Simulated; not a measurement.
# Ir4Sb3S4, a composed functional: a self-consistent calculation at fixed positions

Program: an electronic-structure code (development build), plane waves with its own PAW datasets. The cell is a crystal's, with a point defect. It was generated, and needn't be a real material.

## Input

Lengths are in Å, energies in eV and positions fractional. Keys for the starting density, mixing and convergence are left out.

```yaml
crystal:
  lattice:
    - [6.167747, 0.14312, -0.018375]
    - [0.14312, 6.189939, -0.036059]
    - [-0.018375, -0.036059, 6.318001]
  atoms:
    - { symbol: Ir, position: [0.046618, 0.229134, 0.978704] }
    - { symbol: Ir, position: [0.990201, 0.758044, 0.479634] }
    - { symbol: Ir, position: [0.507788, 0.282135, 0.506326] }
    - { symbol: Ir, position: [0.489043, 0.767352, 0.996255] }
    - { symbol: Sb, position: [0.626859, 0.399977, 0.870712] }
    - { symbol: Sb, position: [0.163135, 0.607782, 0.838017] }
    - { symbol: Sb, position: [0.848482, 0.371134, 0.331173] }
    - { symbol: S, position: [0.668487, 0.824397, 0.655381] }
    - { symbol: S, position: [0.363044, 0.120728, 0.152] }
    - { symbol: S, position: [0.974731, 0.862421, 0.129052] }
    - { symbol: S, position: [0.097974, 0.05177, 0.585854] }
kpoints:
  mp_grid: { grid: [3, 3, 3], shift: [0.0, 0.5, 0.5] }
magnetization:
  spin_polarized: false
scf:
  occupations: { method: fermi_dirac }
  lower_state_search: "off"
hamiltonian:
  pseudopotentials: { kind: paw }
  xc: { exchange: r2scan, correlation: pbe }
basis:
  ecutwfc: 500
```

## Result

- Free energy: -70903.5303 eV per cell, -6445.7755 eV per atom (its zero depends on the PAW datasets)
- Energy extrapolated to zero smearing: -70903.4279 eV per cell
- Valence electrons: 137
- k-points at the start of the run: 14
- Spin: not polarised

Electrons near each atom are the smooth valence density's integral over a sphere (radii in Å: Ir 1.40, Sb 1.40, S 1.32). The spheres may overlap, only waves up to 11 Å⁻¹ are summed, and the values aren't ionic charges.

| Atom | Electrons |
|---|---|
| Ir 1 | 15.97 |
| Ir 2 | 16.37 |
| Ir 3 | 15.86 |
| Ir 4 | 15.98 |
| Sb 5 | 13.19 |
| Sb 6 | 13.19 |
| Sb 7 | 13.13 |
| S 8 | 5.30 |
| S 9 | 5.41 |
| S 10 | 5.40 |
| S 11 | 5.61 |

Long-wave Fourier components of the smooth valence density, as its integral over the cell times exp(-iG·r), in electrons:

| h k l | d, Å | Re | Im |
|---|---|---|---|
| 0 0 1 | 6.318 | 8.56 | 9.20 |
| 0 1 0 | 6.185 | -14.4 | -5.41 |
| 1 0 0 | 6.163 | 7.69 | 3.55 |
| 1 1 0 | 4.470 | 11.8 | -2.53 |
| 0 1 -1 | 4.445 | 4.29 | 10.8 |
| 1 0 -1 | 4.424 | -13.6 | -3.46 |
| 1 0 1 | 4.399 | 0.70 | -19.5 |
| 0 1 1 | 4.395 | -9.97 | -5.22 |
| 1 -1 0 | 4.268 | -4.35 | -14.1 |
| 1 1 -1 | 3.670 | 10.7 | -39.3 |
| 1 1 1 | 3.628 | -8.88 | -26.2 |
| 1 -1 1 | 3.543 | -6.94 | 39.2 |
| 1 -1 -1 | 3.530 | 4.26 | 32.6 |
| 0 0 2 | 3.159 | 31.1 | 19.8 |

This state isn't known to be the ground state.
